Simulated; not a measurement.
# SCH2, PBEsol: a self-consistent calculation at fixed positions

Program: an electronic-structure code (development build), plane waves with its own PAW datasets. The system is an isolated atom, molecule or cluster in a periodic box.

## Input

Lengths are in Å, energies in eV and positions fractional. Keys for the starting density, mixing and convergence are left out.

```yaml
crystal:
  lattice:
    - [11.820843, 0.0, 0.0]
    - [0.0, 11.033017, 0.0]
    - [0.0, 0.0, 10.741224]
  atoms:
    - { symbol: S, position: [0.594928212, 0.516243014, 0.554213726] }
    - { symbol: C, position: [0.468741478, 0.504647888, 0.508049068] }
    - { symbol: H, position: [0.446040423, 0.433996436, 0.445786274] }
    - { symbol: H, position: [0.405071788, 0.566003564, 0.539364786] }
kpoints:
  mp_grid: { grid: [1, 1, 1], shift: [0.0, 0.0, 0.0] }
magnetization:
  spin_polarized: false
scf:
  occupations: { method: gaussian, width: 0.0233 }
  lower_state_search: "off"
hamiltonian:
  pseudopotentials: { kind: paw }
  xc: pbesol
basis:
  ecutwfc: 420
```

## Result

- Free energy: -1161.5069 eV per cell, -290.3767 eV per atom (its zero depends on the PAW datasets)
- Energy extrapolated to zero smearing: -1161.5069 eV per cell
- Valence electrons: 12
- k-points at the start of the run: 1
- Spin: not polarised

Electrons near each atom are the smooth valence density's integral over a sphere (radii in Å: S 1.32, C 1.06, H 0.66). The spheres may overlap, only waves up to 11 Å⁻¹ are summed, and the values aren't ionic charges.

| Atom | Electrons |
|---|---|
| S 1 | 5.67 |
| C 2 | 4.45 |
| H 3 | 0.90 |
| H 4 | 0.89 |

Long-wave Fourier components of the smooth valence density, as its integral over the cell times exp(-iG·r), in electrons:

| h k l | d, Å | Re | Im |
|---|---|---|---|
| 1 0 0 | 11.821 | -10.2 | 1.72 |
| 0 1 0 | 11.033 | -11.2 | 0.70 |
| 0 0 1 | 10.741 | -10.9 | 2.03 |
| 1 1 0 | 8.066 | 9.32 | -2.14 |
| 1 -1 0 | 8.066 | 9.71 | -1.05 |
| 1 0 1 | 7.949 | 8.37 | -3.01 |
| 1 0 -1 | 7.949 | 10.3 | 0.18 |
| 0 1 1 | 7.696 | 9.78 | -2.49 |
| 0 1 -1 | 7.696 | 10.6 | 1.28 |
| 1 1 1 | 6.450 | -7.34 | 3.23 |
| 1 1 -1 | 6.450 | -9.78 | 0.35 |
| 1 -1 1 | 6.450 | -8.34 | 2.37 |
| 1 -1 -1 | 6.450 | -9.38 | -0.69 |
| 2 0 0 | 5.910 | 5.99 | -1.98 |

This state isn't known to be the ground state.
